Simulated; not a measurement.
# CrCl2, PBE with spin-orbit coupling: a self-consistent calculation at fixed positions

Program: an electronic-structure code (development build), plane waves with its own PAW datasets. The cell is a known structure type with other elements put in, at an estimated volume. It was generated, and needn't be a real material.

## Input

Lengths are in Å, energies in eV and positions fractional. Keys for the starting density, mixing and convergence are left out.

```yaml
crystal:
  lattice:
    - [1.79973663, 3.11723336, 0.0]
    - [-1.79973663, 3.11723336, 0.0]
    - [0.0, 0.0, 5.75815151]
  atoms:
    - { symbol: Cr, position: [0.0, 0.0, 0.0], spin: 3, spin_axis: [0.0, 0.0, 1.0] }
    - { symbol: Cl, position: [0.33333, 0.33334, 0.2393] }
    - { symbol: Cl, position: [0.66667, 0.66666, 0.7607] }
kpoints:
  mp_grid: { grid: [6, 6, 3], shift: [0.0, 0.0, 0.5] }
magnetization:
  noncollinear: true
  spin_orbit: true
scf:
  occupations: { method: gaussian, width: 0.0168 }
hamiltonian:
  pseudopotentials: { kind: paw_fr }
  xc: pbe
basis:
  ecutwfc: 420
```

## Result

- Free energy: -5539.4556 eV per cell, -1846.4852 eV per atom (its zero depends on the PAW datasets)
- Energy extrapolated to zero smearing: -5539.4554 eV per cell
- Valence electrons: 28
- k-points at the start of the run: 17
- Spin: spinor wavefunctions
- Total spin moment of the cell: about (0.0, 0.0, 4.0) μB

Electrons near each atom are the smooth valence density's integral over a sphere (radii in Å: Cr 1.40, Cl 1.28). The spheres may overlap, only waves up to 11 Å⁻¹ are summed, and the values aren't ionic charges. The spin moments are the program's own, under a smooth weight round each atom that overlaps its neighbours', so an atom can show some of a neighbour's spin and they needn't add up to the total.

| Atom | Electrons | Spin moment (x, y, z), μB |
|---|---|---|
| Cr 1 | 13.05 | 0.00, 0.00, 3.33 |
| Cl 2 | 6.26 | 0.00, 0.00, 0.09 |
| Cl 3 | 6.26 | 0.00, 0.00, 0.09 |

Long-wave Fourier components of the smooth valence density, as the integral over the cell of the density times exp(-iG·r), in electrons:

| h k l | d, Å | Re | Im |
|---|---|---|---|
| 0 0 1 | 5.758 | 13.0 | 0.00 |
| 0 1 0 | 3.117 | 5.89 | 0.00 |
| 1 0 0 | 3.117 | 5.89 | 0.00 |
| 1 1 0 | 3.117 | 5.89 | 0.00 |
| 0 0 2 | 2.879 | 2.66 | 0.00 |
| 0 1 1 | 2.741 | 3.34 | 0.00 |
| 0 1 -1 | 2.741 | 13.9 | 0.00 |
| 1 0 1 | 2.741 | 3.34 | 0.00 |
| 1 0 -1 | 2.741 | 13.9 | 0.00 |
| 1 1 1 | 2.741 | 13.9 | 0.00 |
| 1 1 -1 | 2.741 | 3.34 | 0.00 |
| 0 1 2 | 2.115 | 8.31 | 0.00 |
| 0 1 -2 | 2.115 | 9.25 | 0.00 |
| 1 0 2 | 2.115 | 8.31 | 0.00 |

This state isn't known to be the ground state.
